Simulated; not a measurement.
# Hg2Cs4Se4, HSE06: a self-consistent calculation at fixed positions

Program: an electronic-structure code (development build), plane waves with its own PAW datasets. The cell is strained, with displaced atoms. It was generated, and needn't be a real material.

## Input

Lengths are in Å, energies in eV and positions fractional. Keys for the starting density, mixing and convergence are left out.

```yaml
crystal:
  lattice:
    - [8.186971, -0.047538, -0.025938]
    - [-0.059998, 10.514309, 0.0405]
    - [-0.01493, 0.01847, 4.778233]
  atoms:
    - { symbol: Hg, position: [0.500132, 0.50671, 0.007747] }
    - { symbol: Hg, position: [0.987309, 0.998853, 0.006276] }
    - { symbol: Cs, position: [0.397639, 0.831905, 0.499134] }
    - { symbol: Cs, position: [0.605852, 0.171071, 0.495798] }
    - { symbol: Cs, position: [0.889559, 0.667674, 0.498265] }
    - { symbol: Cs, position: [0.105115, 0.336242, 0.486059] }
    - { symbol: Se, position: [0.227167, 0.598048, 0.98652] }
    - { symbol: Se, position: [0.771159, 0.408882, 0.990611] }
    - { symbol: Se, position: [0.724784, 0.903916, 0.985248] }
    - { symbol: Se, position: [0.2656, 0.095765, 0.005321] }
kpoints:
  mp_grid: { grid: [1, 1, 2], shift: [0, 0, 0] }
magnetization:
  spin_polarized: false
scf:
  occupations: { method: gaussian, width: 0.0227 }
hamiltonian:
  pseudopotentials: { kind: paw }
  xc: hse06
basis:
  ecutwfc: 420
```

## Result

The hybrid ran on the mesh above. Its free energy and density were then corrected to a 3×2×4 mesh, by adding the change that a PBE run showed between the two meshes.

- Free energy: -72228.0373 eV per cell, -7222.8037 eV per atom (its zero depends on the PAW datasets)
- Valence electrons: 140
- k-points at the start of the run: 2
- Spin: not polarised

Electrons near each atom are the smooth valence density's integral over a sphere (radii in Å: Hg 1.40, Cs 1.40, Se 1.40). The spheres may overlap, only waves up to 11 Å⁻¹ are summed, and the values aren't ionic charges.

| Atom | Electrons |
|---|---|
| Hg 1 | 18.66 |
| Hg 2 | 18.69 |
| Cs 3 | 6.71 |
| Cs 4 | 6.70 |
| Cs 5 | 6.71 |
| Cs 6 | 6.70 |
| Se 7 | 15.04 |
| Se 8 | 15.03 |
| Se 9 | 15.11 |
| Se 10 | 15.01 |

Long-wave Fourier components of the smooth valence density, as its integral over the cell times exp(-iG·r), in electrons:

| h k l | d, Å | Re | Im |
|---|---|---|---|
| 0 1 0 | 10.514 | -0.45 | 1.55 |
| 1 0 0 | 8.186 | 0.03 | 1.69 |
| 1 -1 0 | 6.495 | 18.7 | 1.95 |
| 1 1 0 | 6.424 | 18.0 | -0.18 |
| 0 2 0 | 5.257 | 42.1 | -1.35 |
| 0 0 1 | 4.778 | 65.0 | 0.60 |
| 1 -2 0 | 4.447 | 39.0 | 1.25 |
| 1 2 0 | 4.400 | -37.8 | 2.56 |
| 0 1 1 | 4.362 | -1.45 | 0.59 |
| 0 1 -1 | 4.337 | 1.66 | 1.79 |
| 1 0 -1 | 4.138 | 1.76 | 0.91 |
| 1 0 1 | 4.115 | -1.04 | 0.90 |
| 2 0 0 | 4.093 | -15.6 | 0.61 |
| 1 -1 -1 | 3.867 | 32.4 | 3.59 |

This state isn't known to be the ground state.
